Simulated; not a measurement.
# Sb3AuHf2, PBE: a self-consistent calculation at fixed positions

Program: an electronic-structure code (development build), plane waves with its own PAW datasets. The cell is a known structure type with other elements put in, at an estimated volume. It was generated, and needn't be a real material.

## Input

Lengths are in Å, energies in eV and positions fractional. Keys for the starting density, mixing and convergence are left out.

```yaml
crystal:
  lattice:
    - [3.958412, 0.0, 0.0]
    - [0.0, 3.958412, 0.0]
    - [0.0, 0.0, 8.675378]
  atoms:
    - { symbol: Sb, position: [0.5, 0.5, 0.0] }
    - { symbol: Au, position: [0.0, 0.0, 0.0] }
    - { symbol: Hf, position: [0.0, 0.5, 0.734] }
    - { symbol: Hf, position: [0.5, 0.0, 0.266] }
    - { symbol: Sb, position: [0.0, 0.5, 0.382] }
    - { symbol: Sb, position: [0.5, 0.0, 0.618] }
kpoints:
  mp_grid: { grid: [5, 5, 2], shift: [0.0, 0.0, 0.5] }
magnetization:
  spin_polarized: false
scf:
  occupations: { method: fermi_dirac, width: 0.0861 }
  lower_state_search: "off"
hamiltonian:
  pseudopotentials: { kind: paw }
  xc: pbe
basis:
  ecutwfc: 420
```

## Result

- Free energy: -64048.0846 eV per cell, -10674.6808 eV per atom (its zero depends on the PAW datasets)
- Energy extrapolated to zero smearing: -64048.0493 eV per cell
- Valence electrons: 116
- k-points at the start of the run: 6
- Spin: not polarised

Electrons near each atom are the smooth valence density's integral over a sphere (radii in Å: Sb 1.40, Au 1.40, Hf 1.40). The spheres may overlap, only waves up to 11 Å⁻¹ are summed, and the values aren't ionic charges.

| Atom | Electrons |
|---|---|
| Sb 1 | 13.27 |
| Au 2 | 17.98 |
| Hf 3 | 23.88 |
| Hf 4 | 23.88 |
| Sb 5 | 13.23 |
| Sb 6 | 13.23 |

Long-wave Fourier components of the smooth valence density, as its integral over the cell times exp(-iG·r), in electrons:

| h k l | d, Å | Re | Im |
|---|---|---|---|
| 0 0 1 | 8.675 | 6.27 | 0.00 |
| 0 0 2 | 4.338 | -12.9 | 0.00 |
| 0 1 0 | 3.958 | 3.41 | 0.00 |
| 1 0 0 | 3.958 | 3.41 | 0.00 |
| 0 1 1 | 3.601 | 3.27 | -24.6 |
| 0 1 -1 | 3.601 | 3.27 | 24.6 |
| 1 0 1 | 3.601 | 3.27 | 24.6 |
| 1 0 -1 | 3.601 | 3.27 | -24.6 |
| 0 1 2 | 2.924 | 2.76 | -10.5 |
| 0 1 -2 | 2.924 | 2.76 | 10.5 |
| 1 0 2 | 2.924 | 2.76 | 10.5 |
| 1 0 -2 | 2.924 | 2.76 | -10.5 |
| 0 0 3 | 2.892 | 40.4 | 0.00 |
| 1 1 0 | 2.799 | -30.4 | 0.00 |

This state isn't known to be the ground state.
